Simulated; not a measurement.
# Ni5Ho, r2SCAN +U: a self-consistent calculation at fixed positions

Program: an electronic-structure code (development build), plane waves with its own PAW datasets. The cell is a known structure type with other elements put in, then strained and with its atoms displaced. It was generated, and needn't be a real material.

## Input

Lengths are in Å, energies in eV and positions fractional. Keys for the starting density, mixing and convergence are left out.

```yaml
crystal:
  lattice:
    - [0.075373, 3.522959, 3.369702]
    - [3.48701, 0.084339, 3.360736]
    - [3.509187, 3.53617, 0.062162]
  atoms:
    - { symbol: Ni, position: [0.602577, 0.651078, 0.615733], spin: 2.0 }
    - { symbol: Ni, position: [0.094928, 0.612134, 0.637518], spin: 2.0 }
    - { symbol: Ni, position: [0.63718, 0.58126, 0.156925], spin: 2.0 }
    - { symbol: Ni, position: [0.627504, 0.104135, 0.627233], spin: 2.0 }
    - { symbol: Ni, position: [0.232693, 0.269924, 0.254141], spin: 2.0 }
    - { symbol: Ho, position: [0.003216, 0.971404, 0.027314], spin: 4.0 }
kpoints:
  mp_grid: { grid: [5, 5, 5], shift: [0.0, 0.0, 0.0] }
magnetization:
  spin_polarized: true
scf:
  occupations: { method: fermi_dirac, width: 0.079 }
hamiltonian:
  pseudopotentials: { kind: paw }
  xc: r2scan
  hubbard:
    projectors: all-electron-ortho-atomic
    sites: [{ species: Ni, l: d, u_eff: 6.27 }]
basis:
  ecutwfc: 500
```

## Result

- Free energy: -40548.7994 eV per cell, -6758.1332 eV per atom (its zero depends on the PAW datasets)
- Energy extrapolated to zero smearing: -40548.7689 eV per cell
- Valence electrons: 111
- k-points at the start of the run: 63
- Spin: collinear
- Total spin moment of the cell: about 8.8 μB

Electrons near each atom are the smooth valence density's integral over a sphere (radii in Å: Ni 1.38, Ho 1.40). The spheres may overlap, only waves up to 11 Å⁻¹ are summed, and the values aren't ionic charges. The spin moments are the program's own, from other spheres that don't overlap.

| Atom | Electrons | Spin moment, μB |
|---|---|---|
| Ni 1 | 17.89 | 0.96 |
| Ni 2 | 17.90 | 0.97 |
| Ni 3 | 17.91 | 0.97 |
| Ni 4 | 17.95 | 0.95 |
| Ni 5 | 17.43 | 0.98 |
| Ho 6 | 19.00 | 3.91 |

Long-wave Fourier components of the smooth valence density, as its integral over the cell times exp(-iG·r), in electrons:

| h k l | d, Å | Re | Im |
|---|---|---|---|
| 1 1 1 | 4.040 | -2.03 | -9.02 |
| 0 0 1 | 3.942 | -8.26 | 1.93 |
| 1 0 0 | 3.925 | -2.59 | 7.58 |
| 0 1 0 | 3.912 | -7.97 | 8.07 |
| 1 0 1 | 3.486 | 4.80 | -4.39 |
| 0 1 1 | 3.459 | -3.93 | 2.23 |
| 1 1 0 | 3.333 | -3.11 | 2.19 |
| 1 1 2 | 2.490 | 23.7 | 0.84 |
| 2 1 1 | 2.434 | 24.5 | -6.07 |
| 1 -1 0 | 2.422 | 21.6 | 0.52 |
| 1 2 1 | 2.419 | 22.5 | 5.11 |
| 0 1 -1 | 2.385 | 23.3 | -5.33 |
| 1 0 -1 | 2.382 | 23.3 | -0.40 |
| 2 1 2 | 2.123 | 26.5 | -26.6 |

A later search on this cell and these settings reached a state 5.1 meV per atom lower, so the state above isn't the ground state. An open f shell has many self-consistent states, and a run often ends in a higher one.
